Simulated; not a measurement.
# Tm3Pd6Si6, r2SCAN: a self-consistent calculation at fixed positions

Program: an electronic-structure code (development build), plane waves with its own PAW datasets. The cell is a slab in vacuum. It was generated, and needn't be a real material.

## Input

Lengths are in Å, energies in eV and positions fractional. Keys for the starting density, mixing and convergence are left out.

```yaml
crystal:
  lattice:
    - [4.015921, 0.0, 0.0]
    - [1.998227, -5.244078, 0.0]
    - [0.0, 0.0, 20.320461]
  atoms:
    - { symbol: Tm, position: [0.878938, 0.210322, 0.149819] }
    - { symbol: Tm, position: [0.753529, 0.523749, 0.347042] }
    - { symbol: Tm, position: [0.582369, 0.782906, 0.528696] }
    - { symbol: Pd, position: [0.801024, 0.490351, 0.037306] }
    - { symbol: Pd, position: [0.579718, 0.770162, 0.206414] }
    - { symbol: Pd, position: [0.4688, 0.106313, 0.379966] }
    - { symbol: Pd, position: [0.189745, 0.705074, 0.115879] }
    - { symbol: Pd, position: [0.005677, 0.997882, 0.307025] }
    - { symbol: Pd, position: [0.891536, 0.205839, 0.479983] }
    - { symbol: Si, position: [0.504726, 0.888604, 0.103031] }
    - { symbol: Si, position: [0.316655, 0.160294, 0.263754] }
    - { symbol: Si, position: [0.270581, 0.530197, 0.471759] }
    - { symbol: Si, position: [0.426665, 0.30162, 0.040428] }
    - { symbol: Si, position: [0.169669, 0.623477, 0.221753] }
    - { symbol: Si, position: [0.11966, 0.867761, 0.412072] }
kpoints:
  mp_grid: { grid: [5, 4, 1], shift: [0.0, 0.0, 0.0] }
magnetization:
  spin_polarized: false
scf:
  occupations: { method: gaussian, width: 0.2843 }
  lower_state_search: standard
hamiltonian:
  pseudopotentials: { kind: paw }
  xc: r2scan
basis:
  ecutwfc: 500
```

## Result

- Free energy: -84516.7086 eV per cell, -5634.4472 eV per atom (its zero depends on the PAW datasets)
- Energy extrapolated to zero smearing: -84516.1365 eV per cell
- Valence electrons: 201
- k-points at the start of the run: 11
- Spin: not polarised

Electrons near each atom are the smooth valence density's integral over a sphere (radii in Å: Tm 1.40, Pd 1.40, Si 1.40). The spheres may overlap, only waves up to 11 Å⁻¹ are summed, and the values aren't ionic charges.

| Atom | Electrons |
|---|---|
| Tm 1 | 21.06 |
| Tm 2 | 20.88 |
| Tm 3 | 20.94 |
| Pd 4 | 17.66 |
| Pd 5 | 18.16 |
| Pd 6 | 17.69 |
| Pd 7 | 18.15 |
| Pd 8 | 18.02 |
| Pd 9 | 17.48 |
| Si 10 | 4.92 |
| Si 11 | 4.33 |
| Si 12 | 3.69 |
| Si 13 | 3.73 |
| Si 14 | 4.31 |
| Si 15 | 4.26 |

Long-wave Fourier components of the smooth valence density, as its integral over the cell times exp(-iG·r), in electrons:

| h k l | d, Å | Re | Im |
|---|---|---|---|
| 0 0 1 | 20.320 | -23.4 | -111 |
| 0 0 2 | 10.160 | 16.0 | -10.3 |
| 0 0 3 | 6.774 | -19.2 | -29.0 |
| 0 1 0 | 5.244 | 3.28 | 9.13 |
| 0 0 4 | 5.080 | -10.5 | -21.1 |
| 0 1 1 | 5.078 | -23.6 | -5.64 |
| 0 1 -1 | 5.078 | -25.1 | 8.19 |
| 0 1 2 | 4.660 | 5.30 | 4.73 |
| 0 1 -2 | 4.660 | -34.1 | -12.7 |
| 0 1 3 | 4.147 | -39.8 | 2.95 |
| 0 1 -3 | 4.147 | 5.67 | -24.6 |
| 0 0 5 | 4.064 | -20.4 | 37.7 |
| 1 0 0 | 3.753 | 4.03 | 43.6 |
| 1 1 0 | 3.748 | 11.9 | -53.7 |

This state isn't known to be the ground state.
